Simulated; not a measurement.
# Ag6Se4Rb2, PBE: a self-consistent calculation at fixed positions

Program: an electronic-structure code (development build), plane waves with its own PAW datasets. The cell is strained, with displaced atoms. It was generated, and needn't be a real material.

## Input

Lengths are in Å, energies in eV and positions fractional. Keys for the starting density, mixing and convergence are left out.

```yaml
crystal:
  lattice:
    - [-0.021392, 4.532586, -0.001882]
    - [8.406981, -2.306713, -0.016895]
    - [3.637157, -0.013969, -8.288097]
  atoms:
    - { symbol: Ag, position: [0.045427, 0.144869, 0.615059] }
    - { symbol: Ag, position: [0.925308, 0.882394, 0.398697] }
    - { symbol: Se, position: [0.524932, 0.050238, 0.793043] }
    - { symbol: Se, position: [0.460137, 0.938235, 0.221744] }
    - { symbol: Ag, position: [0.614073, 0.201087, 0.343827] }
    - { symbol: Ag, position: [0.414454, 0.825412, 0.636097] }
    - { symbol: Ag, position: [0.676462, 0.370285, 0.566555] }
    - { symbol: Ag, position: [0.339281, 0.635189, 0.446809] }
    - { symbol: Se, position: [0.221286, 0.393087, 0.315505] }
    - { symbol: Se, position: [0.806398, 0.624501, 0.698904] }
    - { symbol: Rb, position: [0.087562, 0.265065, 0.957125] }
    - { symbol: Rb, position: [0.862112, 0.728488, 0.058158] }
kpoints:
  mp_grid: { grid: [4, 3, 2], shift: [0.0, 0.0, 0.5] }
magnetization:
  spin_polarized: false
scf:
  occupations: { method: fermi_dirac }
  lower_state_search: "off"
hamiltonian:
  pseudopotentials: { kind: paw }
  xc: pbe
basis:
  ecutwfc: 420
```

## Result

- Free energy: -73958.9774 eV per cell, -6163.2481 eV per atom (its zero depends on the PAW datasets)
- Energy extrapolated to zero smearing: -73958.9701 eV per cell
- Valence electrons: 196
- k-points at the start of the run: 12
- Spin: not polarised

Electrons near each atom are the smooth valence density's integral over a sphere (radii in Å: Ag 1.40, Se 1.40, Rb 1.40). The spheres may overlap, only waves up to 11 Å⁻¹ are summed, and the values aren't ionic charges.

| Atom | Electrons |
|---|---|
| Ag 1 | 18.03 |
| Ag 2 | 18.02 |
| Se 3 | 14.99 |
| Se 4 | 15.00 |
| Ag 5 | 17.95 |
| Ag 6 | 17.98 |
| Ag 7 | 18.00 |
| Ag 8 | 18.05 |
| Se 9 | 14.96 |
| Se 10 | 14.92 |
| Rb 11 | 7.45 |
| Rb 12 | 7.45 |

Long-wave Fourier components of the smooth valence density, as its integral over the cell times exp(-iG·r), in electrons:

| h k l | d, Å | Re | Im |
|---|---|---|---|
| 0 0 1 | 8.280 | -71.9 | 0.71 |
| 0 1 0 | 7.681 | 17.6 | -0.53 |
| 0 1 1 | 7.286 | 4.10 | -0.08 |
| 0 1 -1 | 4.755 | 11.1 | -1.60 |
| 0 1 2 | 4.477 | -10.1 | 4.02 |
| 1 -1 0 | 4.358 | -16.4 | 5.67 |
| 1 0 0 | 4.337 | -21.3 | 5.26 |
| 0 2 1 | 4.189 | 40.0 | -6.35 |
| 0 0 2 | 4.140 | -12.8 | -0.39 |
| 1 -1 -1 | 4.051 | -12.3 | -3.99 |
| 1 0 1 | 4.037 | -7.50 | 2.64 |
| 0 2 0 | 3.841 | -14.1 | 4.54 |
| 1 -1 1 | 3.688 | 11.1 | -5.91 |
| 1 0 -1 | 3.672 | 20.3 | -3.73 |

This state isn't known to be the ground state.
